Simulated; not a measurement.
# Yb4Cd2Sb4, PBE: a self-consistent calculation at fixed positions

Program: an electronic-structure code (development build), plane waves with its own PAW datasets. The cell matches entry 4109270 of the Crystallography Open Database, at 1.039 times its volume per atom.

## Input

Lengths are in Å, energies in eV and positions fractional. Keys for the starting density, mixing and convergence are left out.

```yaml
crystal:
  lattice:
    - [4.677682, 0.0, 0.0]
    - [2.338841, -8.820788, 0.0]
    - [0.0, 0.0, -7.270136]
  atoms:
    - { symbol: Yb, position: [0.30247, 0.39506, 0.47018] }
    - { symbol: Yb, position: [0.69753, 0.60494, 0.97018] }
    - { symbol: Yb, position: [0.47879, 0.04242, 0.77876] }
    - { symbol: Yb, position: [0.52121, 0.95758, 0.27876] }
    - { symbol: Cd, position: [0.09896, 0.80208, 0.60448] }
    - { symbol: Cd, position: [0.90104, 0.19792, 0.10448] }
    - { symbol: Sb, position: [0.06721, 0.86558, 0.0] }
    - { symbol: Sb, position: [0.93279, 0.13442, 0.5] }
    - { symbol: Sb, position: [0.32152, 0.35696, 0.98907] }
    - { symbol: Sb, position: [0.67848, 0.64304, 0.48907] }
kpoints:
  mp_grid: { grid: [4, 2, 3], shift: [0.0, 0.0, 0.5] }
magnetization:
  spin_polarized: false
scf:
  occupations: { method: fermi_dirac }
  lower_state_search: "off"
hamiltonian:
  pseudopotentials: { kind: paw }
  xc: pbe
basis:
  ecutwfc: 420
```

## Result

- Free energy: -97634.2443 eV per cell, -9763.4244 eV per atom (its zero depends on the PAW datasets)
- Energy extrapolated to zero smearing: -97634.1226 eV per cell
- Valence electrons: 196
- k-points at the start of the run: 12
- Spin: not polarised

Electrons near each atom are the smooth valence density's integral over a sphere (radii in Å: Yb 1.40, Cd 1.40, Sb 1.40). The spheres may overlap, only waves up to 11 Å⁻¹ are summed, and the values aren't ionic charges.

| Atom | Electrons |
|---|---|
| Yb 1 | 21.95 |
| Yb 2 | 21.95 |
| Yb 3 | 22.03 |
| Yb 4 | 22.03 |
| Cd 5 | 18.76 |
| Cd 6 | 18.76 |
| Sb 7 | 13.22 |
| Sb 8 | 13.22 |
| Sb 9 | 13.19 |
| Sb 10 | 13.19 |

Long-wave Fourier components of the smooth valence density, as its integral over the cell times exp(-iG·r), in electrons:

| h k l | d, Å | Re | Im |
|---|---|---|---|
| 0 1 0 | 8.821 | 21.3 | 0.00 |
| 0 1 1 | 5.610 | -12.8 | -3.91 |
| 0 1 -1 | 5.610 | 12.8 | -3.91 |
| 1 0 0 | 4.521 | -14.0 | 0.00 |
| 1 1 0 | 4.521 | -14.0 | 0.00 |
| 0 2 0 | 4.410 | 9.65 | 0.00 |
| 1 0 1 | 3.840 | 10.6 | 19.9 |
| 1 0 -1 | 3.840 | -10.6 | 19.9 |
| 1 1 1 | 3.840 | -10.6 | -19.9 |
| 1 1 -1 | 3.840 | 10.6 | -19.9 |
| 0 2 1 | 3.771 | 12.3 | -11.7 |
| 0 2 -1 | 3.771 | -12.3 | -11.7 |
| 1 2 0 | 3.661 | 14.4 | 0.00 |
| 1 -1 0 | 3.661 | 14.4 | 0.00 |

This state isn't known to be the ground state.
